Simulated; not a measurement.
# Cs2Sb2F12W, a composed functional: a self-consistent calculation at fixed positions

Program: an electronic-structure code (development build), plane waves with its own PAW datasets. The cell is a crystal's, with a point defect. It was generated, and needn't be a real material.

## Input

Lengths are in Å, energies in eV and positions fractional. Keys for the starting density, mixing and convergence are left out.

```yaml
crystal:
  lattice:
    - [4.061942, 7.173779, 0.023066]
    - [-4.03225, 2.383396, 2.849453]
    - [3.992403, -2.332553, 5.59959]
  atoms:
    - { symbol: Cs, position: [0.992466, 0.500943, 0.493903] }
    - { symbol: Cs, position: [0.498501, 0.50768, 0.009369] }
    - { symbol: Sb, position: [0.982814, 0.006563, 0.989178] }
    - { symbol: Sb, position: [0.504345, 0.018171, 0.497465] }
    - { symbol: F, position: [0.133569, 0.282635, 0.05496] }
    - { symbol: F, position: [0.646387, 0.293631, 0.560378] }
    - { symbol: F, position: [0.310683, 0.216029, 0.599654] }
    - { symbol: F, position: [0.811272, 0.211968, 0.106089] }
    - { symbol: F, position: [0.041707, 0.911278, 0.248875] }
    - { symbol: F, position: [0.533443, 0.921826, 0.730292] }
    - { symbol: F, position: [0.371645, 0.721267, 0.442339] }
    - { symbol: F, position: [0.856926, 0.712674, 0.923398] }
    - { symbol: F, position: [0.191452, 0.797838, 0.890889] }
    - { symbol: F, position: [0.670196, 0.801252, 0.397815] }
    - { symbol: F, position: [0.471013, 0.085734, 0.26372] }
    - { symbol: F, position: [0.95531, 0.084368, 0.766723] }
    - { symbol: W, position: [0.726463, 0.025157, 0.273932] }
kpoints:
  mp_grid: { grid: [3, 4, 3], shift: [0.0, 0.0, 0.0] }
magnetization:
  spin_polarized: false
scf:
  occupations: { method: fermi_dirac, width: 0.1376 }
  lower_state_search: "off"
hamiltonian:
  pseudopotentials: { kind: paw }
  xc: { exchange: r2scan, correlation: pbesol }
basis:
  ecutwfc: 500
```

## Result

- Free energy: -44549.0888 eV per cell, -2620.5346 eV per atom (its zero depends on the PAW datasets)
- Energy extrapolated to zero smearing: -44548.9841 eV per cell
- Valence electrons: 146
- k-points at the start of the run: 19
- Spin: not polarised

Electrons near each atom are the smooth valence density's integral over a sphere (radii in Å: Cs 1.40, Sb 1.40, F 0.96, W 1.40). The spheres may overlap, only waves up to 11 Å⁻¹ are summed, and the values aren't ionic charges.

| Atom | Electrons |
|---|---|
| Cs 1 | 6.69 |
| Cs 2 | 6.69 |
| Sb 3 | 14.14 |
| Sb 4 | 14.58 |
| F 5 | 6.75 |
| F 6 | 6.80 |
| F 7 | 6.73 |
| F 8 | 6.93 |
| F 9 | 6.72 |
| F 10 | 6.80 |
| F 11 | 6.75 |
| F 12 | 6.77 |
| F 13 | 6.71 |
| F 14 | 7.10 |
| F 15 | 6.89 |
| F 16 | 6.89 |
| W 17 | 13.65 |

Long-wave Fourier components of the smooth valence density, as its integral over the cell times exp(-iG·r), in electrons:

| h k l | d, Å | Re | Im |
|---|---|---|---|
| 1 0 0 | 8.243 | -2.94 | 15.0 |
| 0 0 1 | 7.187 | -3.03 | -11.0 |
| 1 0 -1 | 5.428 | 26.2 | -4.69 |
| 0 1 0 | 5.425 | 46.4 | -3.47 |
| 1 0 1 | 5.406 | 49.7 | 2.55 |
| 0 1 -1 | 4.663 | 0.21 | 10.3 |
| 1 1 0 | 4.567 | 0.50 | 10.7 |
| 1 -1 0 | 4.498 | -4.51 | 11.2 |
| 2 0 0 | 4.121 | 22.4 | -1.60 |
| 1 1 -1 | 4.088 | 20.9 | -2.49 |
| 0 1 1 | 4.060 | -3.84 | -8.02 |
| 1 -1 1 | 4.029 | 39.6 | 5.65 |
| 1 1 1 | 3.657 | 38.2 | -1.80 |
| 1 -1 -1 | 3.627 | 20.2 | -3.05 |

This state isn't known to be the ground state.
